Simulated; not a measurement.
# Br6TiCs2Cl, BLYP: a self-consistent calculation at fixed positions

Program: an electronic-structure code (development build), plane waves with its own PAW datasets. The cell is a crystal's, with a point defect. It was generated, and needn't be a real material.

## Input

Lengths are in Å, energies in eV and positions fractional. Keys for the starting density, mixing and convergence are left out.

```yaml
crystal:
  lattice:
    - [7.63397, -0.038616, -0.001497]
    - [-3.850428, 6.578805, 0.023595]
    - [-0.001213, 0.021388, 6.207808]
  atoms:
    - { symbol: Br, position: [0.168127, 0.823987, 0.24756] }
    - { symbol: Br, position: [0.173235, 0.331441, 0.239345] }
    - { symbol: Br, position: [0.661384, 0.848552, 0.255015] }
    - { symbol: Br, position: [0.811673, 0.151144, 0.750591] }
    - { symbol: Br, position: [0.335713, 0.184335, 0.750786] }
    - { symbol: Br, position: [0.844835, 0.695969, 0.750088] }
    - { symbol: Ti, position: [0.981594, 0.99329, 0.001564] }
    - { symbol: Cs, position: [0.671433, 0.339208, 0.249561] }
    - { symbol: Cs, position: [0.342424, 0.658495, 0.75402] }
    - { symbol: Cl, position: [0.092539, 0.915485, 0.550421] }
kpoints:
  mp_grid: { grid: [3, 3, 3], shift: [0.0, 0.5, 0.5] }
magnetization:
  spin_polarized: true
scf:
  occupations: { method: fermi_dirac }
hamiltonian:
  pseudopotentials: { kind: paw }
  xc: blyp
total_charge: -2
basis:
  ecutwfc: 420
```

## Result

- Free energy: -31731.3321 eV per cell, -3173.1332 eV per atom (its zero depends on the PAW datasets)
- Energy extrapolated to zero smearing: -31731.2599 eV per cell
- Valence electrons: 81
- k-points at the start of the run: 14
- Spin: collinear
- Total spin moment of the cell: about 1.2 μB

Electrons near each atom are the smooth valence density's integral over a sphere (radii in Å: Br 1.40, Ti 1.40, Cs 1.40, Cl 1.28). The spheres may overlap, only waves up to 11 Å⁻¹ are summed, and the values aren't ionic charges. The spin moments are the program's own, from other spheres that don't overlap.

| Atom | Electrons | Spin moment, μB |
|---|---|---|
| Br 1 | 6.36 | -0.07 |
| Br 2 | 6.18 | 0.00 |
| Br 3 | 6.19 | 0.01 |
| Br 4 | 6.18 | 0.01 |
| Br 5 | 6.32 | -0.04 |
| Br 6 | 6.44 | -0.08 |
| Ti 7 | 10.88 | 1.42 |
| Cs 8 | 6.72 | 0.00 |
| Cs 9 | 6.73 | 0.00 |
| Cl 10 | 6.74 | -0.22 |

Long-wave Fourier components of the smooth valence density, as its integral over the cell times exp(-iG·r), in electrons:

| h k l | d, Å | Re | Im |
|---|---|---|---|
| 1 -1 0 | 6.627 | 13.1 | -3.33 |
| 1 0 0 | 6.569 | 13.5 | -1.86 |
| 0 1 0 | 6.559 | 15.4 | 3.64 |
| 0 0 1 | 6.208 | 5.41 | 1.81 |
| 1 -1 -1 | 4.539 | 6.78 | 2.77 |
| 0 1 1 | 4.524 | 2.96 | -0.56 |
| 1 -1 1 | 4.522 | 7.45 | 7.53 |
| 1 0 1 | 4.519 | 6.48 | 3.96 |
| 1 0 -1 | 4.505 | 4.04 | 2.40 |
| 0 1 -1 | 4.493 | 6.45 | -4.05 |
| 2 -1 0 | 3.817 | 8.37 | -5.26 |
| 1 -2 0 | 3.811 | 8.70 | -3.09 |
| 1 1 0 | 3.778 | 13.5 | 3.91 |
| 2 -2 0 | 3.314 | -7.57 | -2.45 |

This state isn't known to be the ground state.
